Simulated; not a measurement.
# CoSc3C4, a composed functional: a self-consistent calculation at fixed positions

Program: an electronic-structure code (development build), plane waves with its own PAW datasets. The cell matches entry 4109719 of the Crystallography Open Database, at 1.021 times its volume per atom.

## Input

Lengths are in Å, energies in eV and positions fractional. Keys for the starting density, mixing and convergence are left out.

```yaml
crystal:
  lattice:
    - [-1.7085112, 2.19949105, 6.03408798]
    - [1.7085112, -2.19949105, 6.03408798]
    - [1.7085112, 2.19949105, -6.03408798]
  atoms:
    - { symbol: Co, position: [0.0, 0.5, 0.5] }
    - { symbol: Sc, position: [0.5, 0.0, 0.5] }
    - { symbol: Sc, position: [0.81196, 0.81196, 0.0] }
    - { symbol: Sc, position: [0.18804, 0.18804, 0.0] }
    - { symbol: C, position: [0.4584, 0.6248, 0.8336] }
    - { symbol: C, position: [0.7912, 0.6248, 0.1664] }
    - { symbol: C, position: [0.5416, 0.3752, 0.1664] }
    - { symbol: C, position: [0.2088, 0.3752, 0.8336] }
kpoints:
  mp_grid: { grid: [4, 6, 7], shift: [0.5, 0.5, 0.5] }
magnetization:
  spin_polarized: false
scf:
  occupations: { method: fermi_dirac }
  lower_state_search: "off"
hamiltonian:
  pseudopotentials: { kind: paw }
  xc: { exchange: pbe, correlation: pbe }
basis:
  ecutwfc: 420
```

## Result

- Free energy: -12541.0501 eV per cell, -1567.6313 eV per atom (its zero depends on the PAW datasets)
- Energy extrapolated to zero smearing: -12540.9983 eV per cell
- Valence electrons: 66
- k-points at the start of the run: 84
- Spin: not polarised

Electrons near each atom are the smooth valence density's integral over a sphere (radii in Å: Co 1.39, Sc 1.40, C 1.06). The spheres may overlap, only waves up to 11 Å⁻¹ are summed, and the values aren't ionic charges.

| Atom | Electrons |
|---|---|
| Co 1 | 17.14 |
| Sc 2 | 9.94 |
| Sc 3 | 9.83 |
| Sc 4 | 9.83 |
| C 5 | 4.07 |
| C 6 | 4.07 |
| C 7 | 4.07 |
| C 8 | 4.07 |

Long-wave Fourier components of the smooth valence density, as its integral over the cell times exp(-iG·r), in electrons:

| h k l | d, Å | Re | Im |
|---|---|---|---|
| 1 1 -1 | 6.034 | 11.8 | 0.00 |
| 0 1 -1 | 4.133 | 8.25 | 0.00 |
| 1 0 0 | 4.133 | 8.25 | 0.00 |
| 0 1 0 | 3.288 | -8.42 | 0.00 |
| 1 0 -1 | 3.288 | -8.42 | 0.00 |
| 2 2 -2 | 3.017 | 9.75 | 0.00 |
| 1 2 -2 | 2.969 | -2.12 | 0.00 |
| 2 1 -1 | 2.969 | -2.12 | 0.00 |
| 0 0 1 | 2.699 | -1.87 | 0.00 |
| 1 -1 0 | 2.699 | -1.87 | 0.00 |
| 1 2 -1 | 2.604 | -10.5 | 0.00 |
| 2 1 -2 | 2.604 | -10.5 | 0.00 |
| 2 0 -1 | 2.463 | -24.0 | 0.00 |
| 0 2 -1 | 2.463 | -24.0 | 0.00 |

This state isn't known to be the ground state.
